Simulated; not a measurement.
# Cs3Ni2O8, r2SCAN: a self-consistent calculation at fixed positions

Program: an electronic-structure code (development build), plane waves with its own PAW datasets. The cell is a known structure type with other elements put in, at an estimated volume. It was generated, and needn't be a real material.

## Input

Lengths are in Å, energies in eV and positions fractional. Keys for the starting density, mixing and convergence are left out.

```yaml
crystal:
  lattice:
    - [5.93022338, 0.0, 0.0]
    - [-2.9651112, 5.1357296, 0.0]
    - [-2.9651112, 1.7119102, 7.30633714]
  atoms:
    - { symbol: Cs, position: [0.0, 0.0, 0.0] }
    - { symbol: Cs, position: [0.79487, 0.20513, 0.3846] }
    - { symbol: Cs, position: [0.20513, 0.79487, 0.6154] }
    - { symbol: Ni, position: [0.40732, 0.59268, 0.22197] }
    - { symbol: Ni, position: [0.59268, 0.40732, 0.77803] }
    - { symbol: O, position: [0.75781, 0.72709, 0.30363] }
    - { symbol: O, position: [0.27291, 0.72709, 0.30363] }
    - { symbol: O, position: [0.27291, 0.24219, 0.30363] }
    - { symbol: O, position: [0.72709, 0.75781, 0.69637] }
    - { symbol: O, position: [0.72709, 0.27291, 0.69637] }
    - { symbol: O, position: [0.24219, 0.27291, 0.69637] }
    - { symbol: O, position: [0.32819, 0.67181, 0.98458] }
    - { symbol: O, position: [0.67181, 0.32819, 0.01542] }
kpoints:
  mp_grid: { grid: [4, 4, 3], shift: [0.0, 0.0, 0.0] }
magnetization:
  spin_polarized: false
scf:
  occupations: { method: gaussian, width: 0.1825 }
  lower_state_search: "off"
hamiltonian:
  pseudopotentials: { kind: paw }
  xc: r2scan
basis:
  ecutwfc: 500
```

## Result

- Free energy: -33283.1330 eV per cell, -2560.2410 eV per atom (its zero depends on the PAW datasets)
- Energy extrapolated to zero smearing: -33283.0551 eV per cell
- Valence electrons: 111
- k-points at the start of the run: 17
- Spin: not polarised

Electrons near each atom are the smooth valence density's integral over a sphere (radii in Å: Cs 1.40, Ni 1.38, O 0.95). The spheres may overlap, only waves up to 11 Å⁻¹ are summed, and the values aren't ionic charges.

| Atom | Electrons |
|---|---|
| Cs 1 | 6.72 |
| Cs 2 | 6.72 |
| Cs 3 | 6.72 |
| Ni 4 | 19.10 |
| Ni 5 | 19.10 |
| O 6 | 5.49 |
| O 7 | 5.49 |
| O 8 | 5.49 |
| O 9 | 5.49 |
| O 10 | 5.49 |
| O 11 | 5.49 |
| O 12 | 5.49 |
| O 13 | 5.49 |

Long-wave Fourier components of the smooth valence density, as its integral over the cell times exp(-iG·r), in electrons:

| h k l | d, Å | Re | Im |
|---|---|---|---|
| 0 0 1 | 7.306 | 2.33 | 0.00 |
| 1 0 0 | 5.000 | -24.9 | 0.00 |
| 0 1 0 | 5.000 | -24.9 | 0.00 |
| 1 -1 -1 | 5.000 | -24.9 | 0.00 |
| 1 0 -1 | 4.650 | 13.3 | 0.00 |
| 1 -1 0 | 4.650 | 13.3 | 0.00 |
| 0 1 1 | 4.650 | 13.3 | 0.00 |
| 0 1 -1 | 3.747 | -24.0 | 0.00 |
| 1 0 1 | 3.747 | -24.0 | 0.00 |
| 1 -1 -2 | 3.747 | -24.0 | 0.00 |
| 0 0 2 | 3.653 | -35.1 | 0.00 |
| 1 0 -2 | 3.334 | 27.9 | 0.00 |
| 1 -1 1 | 3.334 | 27.9 | 0.00 |
| 0 1 2 | 3.334 | 27.9 | 0.00 |

This state isn't known to be the ground state.
